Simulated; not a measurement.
# K2Zn2Sb2, PBE: a self-consistent calculation at fixed positions

Program: an electronic-structure code (development build), plane waves with its own PAW datasets. The cell matches entry 7221375 of the Crystallography Open Database, at 1.043 times its volume per atom.

## Input

Lengths are in Å, energies in eV and positions fractional. Keys for the starting density, mixing and convergence are left out.

```yaml
crystal:
  lattice:
    - [4.603996, 0.0, 0.0]
    - [-2.301998, 3.987182, 0.0]
    - [0.0, 0.0, 10.648008]
  atoms:
    - { symbol: K, position: [0.0, 0.0, 0.0] }
    - { symbol: K, position: [0.0, 0.0, 0.5] }
    - { symbol: Zn, position: [0.3333, 0.6667, 0.75] }
    - { symbol: Zn, position: [0.6666, 0.3333, 0.25] }
    - { symbol: Sb, position: [0.3333, 0.6667, 0.25] }
    - { symbol: Sb, position: [0.6666, 0.3333, 0.75] }
kpoints:
  mp_grid: { grid: [5, 5, 2], shift: [0.0, 0.0, 0.5] }
magnetization:
  spin_polarized: false
scf:
  occupations: { method: fermi_dirac }
  lower_state_search: "off"
hamiltonian:
  pseudopotentials: { kind: paw }
  xc: pbe
basis:
  ecutwfc: 420
```

## Result

- Free energy: -22684.9921 eV per cell, -3780.8320 eV per atom (its zero depends on the PAW datasets)
- Energy extrapolated to zero smearing: -22684.9864 eV per cell
- Valence electrons: 72
- k-points at the start of the run: 9
- Spin: not polarised

Electrons near each atom are the smooth valence density's integral over a sphere (radii in Å: K 1.40, Zn 1.40, Sb 1.40). The spheres may overlap, only waves up to 11 Å⁻¹ are summed, and the values aren't ionic charges.

| Atom | Electrons |
|---|---|
| K 1 | 7.84 |
| K 2 | 7.84 |
| Zn 3 | 11.20 |
| Zn 4 | 11.20 |
| Sb 5 | 13.22 |
| Sb 6 | 13.22 |

Long-wave Fourier components of the smooth valence density, as its integral over the cell times exp(-iG·r), in electrons:

| h k l | d, Å | Re | Im |
|---|---|---|---|
| 0 0 2 | 5.324 | -31.7 | 0.00 |
| 0 1 0 | 3.987 | -8.12 | 0.00 |
| 1 0 0 | 3.987 | -8.13 | -0.01 |
| 1 -1 0 | 3.987 | -8.13 | -0.01 |
| 0 1 1 | 3.734 | 2.02 | 0.00 |
| 0 1 -1 | 3.734 | -2.02 | 0.00 |
| 1 0 1 | 3.734 | -2.02 | 0.00 |
| 1 0 -1 | 3.734 | 2.02 | 0.00 |
| 1 -1 1 | 3.734 | 2.02 | 0.00 |
| 1 -1 -1 | 3.734 | -2.02 | 0.00 |
| 0 1 2 | 3.191 | 28.7 | 0.00 |
| 0 1 -2 | 3.191 | 28.7 | 0.00 |
| 1 0 2 | 3.191 | 28.7 | 0.01 |
| 1 0 -2 | 3.191 | 28.7 | 0.01 |

This state isn't known to be the ground state.
